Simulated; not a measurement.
# LuZn, r2SCAN with spin-orbit coupling: a self-consistent calculation at fixed positions

Program: an electronic-structure code (development build), plane waves with its own PAW datasets. The cell is a known structure type with other elements put in, then strained and with its atoms displaced. It was generated, and needn't be a real material.

## Input

Lengths are in Å, energies in eV and positions fractional. Keys for the starting density, mixing and convergence are left out.

```yaml
crystal:
  lattice:
    - [3.497962, -0.011035, -0.001127]
    - [-0.011035, 3.217613, -0.036323]
    - [-0.001127, -0.036323, 3.498019]
  atoms:
    - { symbol: Lu, position: [0.998552, 0.005295, 0.989511] }
    - { symbol: Zn, position: [0.526741, 0.487591, 0.476688] }
kpoints:
  mp_grid: { grid: [5, 6, 5], shift: [0.5, 0.5, 0.0] }
magnetization:
  noncollinear: true
  spin_orbit: true
scf:
  occupations: { method: fermi_dirac, width: 0.0599 }
hamiltonian:
  pseudopotentials: { kind: paw_fr }
  xc: r2scan
basis:
  ecutwfc: 500
```

## Result

- Free energy: -18043.0010 eV per cell, -9021.5005 eV per atom (its zero depends on the PAW datasets)
- Energy extrapolated to zero smearing: -18042.9915 eV per cell
- Valence electrons: 37
- k-points at the start of the run: 75
- Spin: spinor wavefunctions, with every site's spin moment under 0.01 μB

Electrons near each atom are the smooth valence density's integral over a sphere (radii in Å: Lu 1.40, Zn 1.40). The spheres may overlap, only waves up to 11 Å⁻¹ are summed, and the values aren't ionic charges.

| Atom | Electrons |
|---|---|
| Lu 1 | 22.88 |
| Zn 2 | 11.43 |

Long-wave Fourier components of the smooth valence density, as its integral over the cell times exp(-iG·r), in electrons:

| h k l | d, Å | Re | Im |
|---|---|---|---|
| 1 0 0 | 3.498 | 9.56 | 1.72 |
| 0 0 1 | 3.497 | 9.48 | -0.12 |
| 0 1 0 | 3.217 | 9.03 | -1.29 |
| 1 0 -1 | 2.474 | 22.1 | -3.17 |
| 1 0 1 | 2.472 | 22.5 | 0.96 |
| 0 1 -1 | 2.394 | 21.9 | -1.96 |
| 1 -1 0 | 2.376 | 21.7 | -1.16 |
| 1 1 0 | 2.360 | 21.7 | -1.01 |
| 0 1 1 | 2.342 | 21.5 | 2.08 |
| 1 -1 1 | 1.980 | 6.23 | 1.97 |
| 1 1 -1 | 1.971 | 6.37 | 0.34 |
| 1 -1 -1 | 1.951 | 6.62 | 2.07 |
| 1 1 1 | 1.942 | 6.12 | 0.16 |
| 2 0 0 | 1.749 | 16.1 | -1.67 |

This state isn't known to be the ground state.
